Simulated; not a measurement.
# Ga4Cd2S8, PBE: a self-consistent calculation at fixed positions

Program: an electronic-structure code (development build), plane waves with its own PAW datasets. The cell is strained, with displaced atoms. It was generated, and needn't be a real material.

## Input

Lengths are in Å, energies in eV and positions fractional. Keys for the starting density, mixing and convergence are left out.

```yaml
crystal:
  lattice:
    - [-2.57475, 8.150369, 4.929948]
    - [5.392244, 0.080308, 0.001007]
    - [2.735366, 2.756642, -4.907222]
  atoms:
    - { symbol: Ga, position: [0.228195, 0.490713, 0.27053] }
    - { symbol: Ga, position: [0.723745, 0.495673, 0.761134] }
    - { symbol: Ga, position: [0.410851, 0.25686, 0.882366] }
    - { symbol: Ga, position: [0.917391, 0.248856, 0.441056] }
    - { symbol: Cd, position: [0.028509, 0.945581, 0.02789] }
    - { symbol: Cd, position: [0.513173, 0.023392, 0.468753] }
    - { symbol: S, position: [0.17309, 0.35012, 0.992528] }
    - { symbol: S, position: [0.701254, 0.330827, 0.481035] }
    - { symbol: S, position: [0.295753, 0.067119, 0.600077] }
    - { symbol: S, position: [0.825667, 0.086147, 0.127157] }
    - { symbol: S, position: [0.450379, 0.801947, 0.187243] }
    - { symbol: S, position: [0.948395, 0.879926, 0.61784] }
    - { symbol: S, position: [0.059773, 0.603899, 0.34642] }
    - { symbol: S, position: [0.565562, 0.639441, 0.882597] }
kpoints:
  mp_grid: { grid: [2, 4, 3], shift: [0.5, 0.0, 0.0] }
magnetization:
  spin_polarized: false
scf:
  occupations: { method: fermi_dirac }
  lower_state_search: "off"
hamiltonian:
  pseudopotentials: { kind: paw }
  xc: pbe
basis:
  ecutwfc: 420
```

## Result

- Free energy: -38859.3149 eV per cell, -2775.6654 eV per atom (its zero depends on the PAW datasets)
- Energy extrapolated to zero smearing: -38859.3148 eV per cell
- Valence electrons: 140
- k-points at the start of the run: 12
- Spin: not polarised

Electrons near each atom are the smooth valence density's integral over a sphere (radii in Å: Ga 1.40, Cd 1.40, S 1.32). The spheres may overlap, only waves up to 11 Å⁻¹ are summed, and the values aren't ionic charges.

| Atom | Electrons |
|---|---|
| Ga 1 | 12.55 |
| Ga 2 | 12.07 |
| Ga 3 | 11.99 |
| Ga 4 | 13.20 |
| Cd 5 | 19.26 |
| Cd 6 | 19.04 |
| S 7 | 5.54 |
| S 8 | 5.60 |
| S 9 | 5.29 |
| S 10 | 5.27 |
| S 11 | 5.33 |
| S 12 | 5.69 |
| S 13 | 6.12 |
| S 14 | 5.38 |

Long-wave Fourier components of the smooth valence density, as the integral over the cell of the density times exp(-iG·r), in electrons:

| h k l | d, Å | Re | Im |
|---|---|---|---|
| 1 0 0 | 9.551 | 1.67 | -2.02 |
| 0 0 1 | 5.605 | -4.13 | -5.78 |
| 1 0 -1 | 4.913 | 27.1 | 1.07 |
| 2 0 0 | 4.776 | 22.4 | 2.93 |
| 1 0 1 | 4.759 | -1.92 | -26.4 |
| 0 1 1 | 4.743 | 0.84 | 5.72 |
| 0 1 0 | 4.727 | 11.6 | -17.8 |
| 1 -1 -1 | 4.726 | 9.23 | -27.4 |
| 1 -1 0 | 4.640 | -0.41 | -5.44 |
| 1 1 0 | 3.923 | 1.81 | 4.27 |
| 1 1 1 | 3.891 | 33.1 | 6.61 |
| 2 -1 -1 | 3.862 | 0.06 | -2.09 |
| 2 -1 0 | 3.778 | 27.7 | 2.45 |
| 2 0 -1 | 3.703 | 2.21 | -0.32 |

This state isn't known to be the ground state.
